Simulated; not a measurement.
# Pt8Si4, a composed functional: a self-consistent calculation at fixed positions

Program: an electronic-structure code (development build), plane waves with its own PAW datasets. The cell is strained, with displaced atoms. It was generated, and needn't be a real material.

## Input

Lengths are in Å, energies in eV and positions fractional. Keys for the starting density, mixing and convergence are left out.

```yaml
crystal:
  lattice:
    - [1.964731, 1.964523, 2.970429]
    - [5.899029, -1.967087, -2.971934]
    - [1.964586, 5.897906, -2.973204]
  atoms:
    - { symbol: Pt, position: [0.196415, 0.069879, 0.624696] }
    - { symbol: Pt, position: [0.698505, 0.563751, 0.628721] }
    - { symbol: Pt, position: [0.942349, 0.319578, 0.121756] }
    - { symbol: Pt, position: [0.445387, 0.813668, 0.114535] }
    - { symbol: Pt, position: [0.537236, 0.190217, 0.883065] }
    - { symbol: Pt, position: [0.056749, 0.683358, 0.871174] }
    - { symbol: Pt, position: [0.315123, 0.435895, 0.365947] }
    - { symbol: Pt, position: [0.816292, 0.937259, 0.372626] }
    - { symbol: Si, position: [0.021456, 0.012985, 0.995593] }
    - { symbol: Si, position: [0.511279, 0.520677, 0.00191] }
    - { symbol: Si, position: [0.758098, 0.240454, 0.496718] }
    - { symbol: Si, position: [0.239533, 0.759147, 0.496604] }
kpoints:
  mp_grid: { grid: [5, 3, 3], shift: [0.0, 0.0, 0.5] }
magnetization:
  spin_polarized: false
scf:
  occupations: { method: fermi_dirac }
  lower_state_search: "off"
hamiltonian:
  pseudopotentials: { kind: paw }
  xc:
    exchange: { pbe: { weight: 1.0, kappa: 1.056, mu: 0.176 } }
    correlation: pbesol
basis:
  ecutwfc: 420
```

## Result

- Free energy: -102327.1301 eV per cell, -8527.2608 eV per atom (its zero depends on the PAW datasets)
- Energy extrapolated to zero smearing: -102327.0736 eV per cell
- Valence electrons: 160
- k-points at the start of the run: 23
- Spin: not polarised

Electrons near each atom are the smooth valence density's integral over a sphere (radii in Å: Pt 1.40, Si 1.40). The spheres may overlap, only waves up to 11 Å⁻¹ are summed, and the values aren't ionic charges.

| Atom | Electrons |
|---|---|
| Pt 1 | 17.29 |
| Pt 2 | 17.20 |
| Pt 3 | 17.26 |
| Pt 4 | 17.29 |
| Pt 5 | 17.27 |
| Pt 6 | 17.30 |
| Pt 7 | 17.22 |
| Pt 8 | 17.27 |
| Si 9 | 4.23 |
| Si 10 | 4.39 |
| Si 11 | 4.13 |
| Si 12 | 4.09 |

Long-wave Fourier components of the smooth valence density, as the integral over the cell of the density times exp(-iG·r), in electrons:

| h k l | d, Å | Re | Im |
|---|---|---|---|
| 0 1 0 | 6.746 | -1.02 | -0.57 |
| 0 0 1 | 6.560 | 2.32 | 0.05 |
| 0 1 1 | 5.261 | -2.01 | 0.06 |
| 0 1 -1 | 4.292 | -0.24 | 0.29 |
| 1 0 0 | 3.937 | -0.10 | -1.42 |
| 1 0 1 | 3.819 | -1.13 | -0.97 |
| 1 -1 0 | 3.537 | 1.86 | -2.34 |
| 0 2 0 | 3.373 | -0.11 | -0.64 |
| 1 1 1 | 3.371 | 0.11 | -3.29 |
| 0 0 2 | 3.280 | 5.65 | 0.12 |
| 0 2 1 | 3.280 | 7.84 | -0.47 |
| 1 1 0 | 3.279 | -0.60 | -0.53 |
| 1 -1 1 | 3.278 | 7.67 | 0.15 |
| 0 1 2 | 3.215 | 2.56 | -0.06 |

This state isn't known to be the ground state.
